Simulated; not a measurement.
# Cr2As2Mo2F2, a composed functional +U: a self-consistent calculation at fixed positions

Program: an electronic-structure code (development build), plane waves with its own PAW datasets. The cell is a known structure type with other elements put in, at an estimated volume. It was generated, and needn't be a real material.

## Input

Lengths are in Å, energies in eV and positions fractional. Keys for the starting density, mixing and convergence are left out.

```yaml
crystal:
  lattice:
    - [3.77778945, 0.0, 0.0]
    - [0.0, 3.77778945, 0.0]
    - [0.0, 0.0, 8.32468958]
  atoms:
    - { symbol: Cr, position: [0.5, 0.0, 0.34531] }
    - { symbol: Cr, position: [0.0, 0.5, 0.65469] }
    - { symbol: As, position: [0.0, 0.5, 0.1684] }
    - { symbol: As, position: [0.5, 0.0, 0.8316] }
    - { symbol: Mo, position: [0.0, 0.0, 0.0] }
    - { symbol: Mo, position: [0.5, 0.5, 0.0] }
    - { symbol: F, position: [0.5, 0.5, 0.5] }
    - { symbol: F, position: [0.0, 0.0, 0.5] }
kpoints:
  mp_grid: { grid: [5, 5, 2], shift: [0.0, 0.0, 0.0] }
magnetization:
  spin_polarized: false
scf:
  occupations: { method: gaussian, width: 0.1731 }
  lower_state_search: "off"
hamiltonian:
  pseudopotentials: { kind: paw }
  xc:
    exchange: { pbe: { weight: 1.0, kappa: 1.284, mu: 0.2154 } }
    correlation: pbesol
  hubbard:
    projectors: all-electron-ortho-atomic
    sites: [{ species: Cr, l: d, u_eff: 1.96 }]
basis:
  ecutwfc: 420
```

## Result

- Free energy: -28040.6974 eV per cell, -3505.0872 eV per atom (its zero depends on the PAW datasets)
- Energy extrapolated to zero smearing: -28040.6574 eV per cell
- Valence electrons: 100
- k-points at the start of the run: 12
- Spin: not polarised

Electrons near each atom are the smooth valence density's integral over a sphere (radii in Å: Cr 1.40, As 1.40, Mo 1.40, F 0.96). The spheres may overlap, only waves up to 11 Å⁻¹ are summed, and the values aren't ionic charges.

| Atom | Electrons |
|---|---|
| Cr 1 | 12.73 |
| Cr 2 | 12.73 |
| As 3 | 14.91 |
| As 4 | 14.91 |
| Mo 5 | 13.43 |
| Mo 6 | 13.43 |
| F 7 | 6.69 |
| F 8 | 6.69 |

Eigenvalues of the Hubbard occupation matrices (for one spin):

- Cr 1 3d: 0.14 0.14 0.15 0.96 0.97
- Cr 2 3d: 0.14 0.14 0.15 0.96 0.97

Long-wave Fourier components of the smooth valence density, as its integral over the cell times exp(-iG·r), in electrons:

| h k l | d, Å | Re | Im |
|---|---|---|---|
| 0 0 1 | 8.325 | 11.3 | 0.00 |
| 0 0 2 | 4.162 | 12.1 | 0.00 |
| 0 1 1 | 3.440 | 0.00 | 2.44 |
| 0 1 -1 | 3.440 | 0.00 | -2.44 |
| 1 0 1 | 3.440 | 0.00 | -2.44 |
| 1 0 -1 | 3.440 | 0.00 | 2.44 |
| 0 1 2 | 2.797 | 0.00 | 33.0 |
| 0 1 -2 | 2.797 | 0.00 | -33.0 |
| 1 0 2 | 2.797 | 0.00 | -33.0 |
| 1 0 -2 | 2.797 | 0.00 | 33.0 |
| 0 0 3 | 2.775 | 2.14 | 0.00 |
| 1 1 0 | 2.671 | -12.1 | 0.00 |
| 1 -1 0 | 2.671 | -12.1 | 0.00 |
| 1 1 1 | 2.544 | 3.51 | 0.00 |

This state isn't known to be the ground state.
